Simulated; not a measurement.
# YGe2Rh2, a composed functional: a self-consistent calculation at fixed positions

Program: an electronic-structure code (development build), plane waves with its own PAW datasets. The cell is strained, with displaced atoms. It was generated, and needn't be a real material.

## Input

Lengths are in Å, energies in eV and positions fractional. Keys for the starting density, mixing and convergence are left out.

```yaml
crystal:
  lattice:
    - [0.028226, 4.270405, 0.027292]
    - [4.105059, 0.028226, -0.000908]
    - [2.067773, 2.115368, -5.275545]
  atoms:
    - { symbol: "Y", position: [0.952406, 0.044601, 0.965964] }
    - { symbol: Ge, position: [0.389089, 0.340968, 0.241898] }
    - { symbol: Ge, position: [0.622662, 0.650836, 0.778577] }
    - { symbol: Rh, position: [0.692205, 0.291445, 0.47057], spin: 1.0 }
    - { symbol: Rh, position: [0.290942, 0.712515, 0.533642], spin: 1.0 }
kpoints:
  mp_grid: { grid: [3, 3, 2], shift: [0, 0, 0] }
magnetization:
  spin_polarized: true
scf:
  occupations: { method: fermi_dirac }
hamiltonian:
  pseudopotentials: { kind: paw }
  xc: { preset: r2scan0, exx: 0.07 }
basis:
  ecutwfc: 500
```

## Result

The hybrid ran on the mesh above. Its free energy and density were then corrected to a 5×5×4 mesh, by adding the change that an r2SCAN run showed between the two meshes.

- Free energy: -25297.1643 eV per cell, -5059.4329 eV per atom (its zero depends on the PAW datasets)
- Valence electrons: 73
- k-points at the start of the run: 10
- Spin: collinear, with every site's spin moment under 0.01 μB

Electrons near each atom are the smooth valence density's integral over a sphere (radii in Å: Y 1.40, Ge 1.40, Rh 1.40). The spheres may overlap, only waves up to 11 Å⁻¹ are summed, and the values aren't ionic charges.

| Atom | Electrons |
|---|---|
| Y 1 | 8.76 |
| Ge 2 | 13.49 |
| Ge 3 | 13.34 |
| Rh 4 | 16.55 |
| Rh 5 | 16.50 |

Long-wave Fourier components of the smooth valence density, as its integral over the cell times exp(-iG·r), in electrons:

| h k l | d, Å | Re | Im |
|---|---|---|---|
| 0 0 1 | 5.288 | -17.7 | 1.97 |
| 1 0 0 | 3.977 | -17.9 | 2.25 |
| 1 0 1 | 3.942 | 1.99 | 5.55 |
| 0 1 1 | 3.827 | -11.5 | 0.26 |
| 0 1 0 | 3.826 | -12.2 | -2.07 |
| 1 1 1 | 2.979 | 2.95 | -0.82 |
| 1 -1 0 | 2.939 | 4.88 | 0.42 |
| 1 0 -1 | 2.736 | 17.4 | 0.86 |
| 1 0 2 | 2.702 | 0.81 | 1.00 |
| 0 1 2 | 2.675 | 13.8 | -0.13 |
| 0 1 -1 | 2.674 | 25.9 | -0.89 |
| 0 0 2 | 2.644 | 4.14 | 3.66 |
| 1 1 0 | 2.605 | 20.6 | 0.90 |
| 1 1 2 | 2.586 | 26.8 | 1.23 |

This state isn't known to be the ground state.
